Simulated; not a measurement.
# N2CaC, BLYP: a self-consistent calculation at fixed positions

Program: an electronic-structure code (development build), plane waves with its own PAW datasets. The cell matches entry 4124626 of the Crystallography Open Database, at 1.047 times its volume per atom.

## Input

Lengths are in Å, energies in eV and positions fractional. Keys for the starting density, mixing and convergence are left out.

```yaml
crystal:
  lattice:
    - [1.278074, -3.51911, 0.0]
    - [0.0, 1.991641, -3.170334]
    - [4.205826, 3.51911, 0.0]
  atoms:
    - { symbol: "N", position: [0.422, 0.578, 0.266] }
    - { symbol: "N", position: [0.578, 0.422, 0.734] }
    - { symbol: Ca, position: [0.0, 0.0, 0.0] }
    - { symbol: C, position: [0.5, 0.5, 0.5] }
kpoints:
  mp_grid: { grid: [6, 6, 4], shift: [0.0, 0.0, 0.0] }
magnetization:
  spin_polarized: false
scf:
  occupations: { method: fermi_dirac }
  lower_state_search: "off"
hamiltonian:
  pseudopotentials: { kind: paw }
  xc: blyp
basis:
  ecutwfc: 420
```

## Result

- Free energy: -2848.9529 eV per cell, -712.2382 eV per atom (its zero depends on the PAW datasets)
- Energy extrapolated to zero smearing: -2848.9529 eV per cell
- Valence electrons: 24
- k-points at the start of the run: 47
- Spin: not polarised

Electrons near each atom are the smooth valence density's integral over a sphere (radii in Å: N 1.02, Ca 1.40, C 1.06). The spheres may overlap, only waves up to 11 Å⁻¹ are summed, and the values aren't ionic charges.

| Atom | Electrons |
|---|---|
| N 1 | 5.46 |
| N 2 | 5.46 |
| Ca 3 | 8.42 |
| C 4 | 5.61 |

Long-wave Fourier components of the smooth valence density, as its integral over the cell times exp(-iG·r), in electrons:

| h k l | d, Å | Re | Im |
|---|---|---|---|
| 0 0 1 | 5.040 | 3.73 | 0.00 |
| 0 1 0 | 3.170 | -2.90 | 0.00 |
| 1 0 0 | 3.170 | -2.90 | 0.00 |
| 1 -1 -1 | 3.170 | -2.90 | 0.00 |
| 1 -1 0 | 2.980 | 11.6 | 0.00 |
| 0 1 1 | 2.980 | 11.6 | 0.00 |
| 1 0 -1 | 2.980 | 11.6 | 0.00 |
| 0 0 2 | 2.520 | 0.62 | 0.00 |
| 0 1 -1 | 2.461 | 4.14 | 0.00 |
| 1 0 1 | 2.461 | 4.14 | 0.00 |
| 1 -1 -2 | 2.461 | 4.14 | 0.00 |
| 0 1 2 | 2.212 | 6.66 | 0.00 |
| 1 -1 1 | 2.212 | 6.66 | 0.00 |
| 1 0 -2 | 2.212 | 6.66 | 0.00 |

This state isn't known to be the ground state.
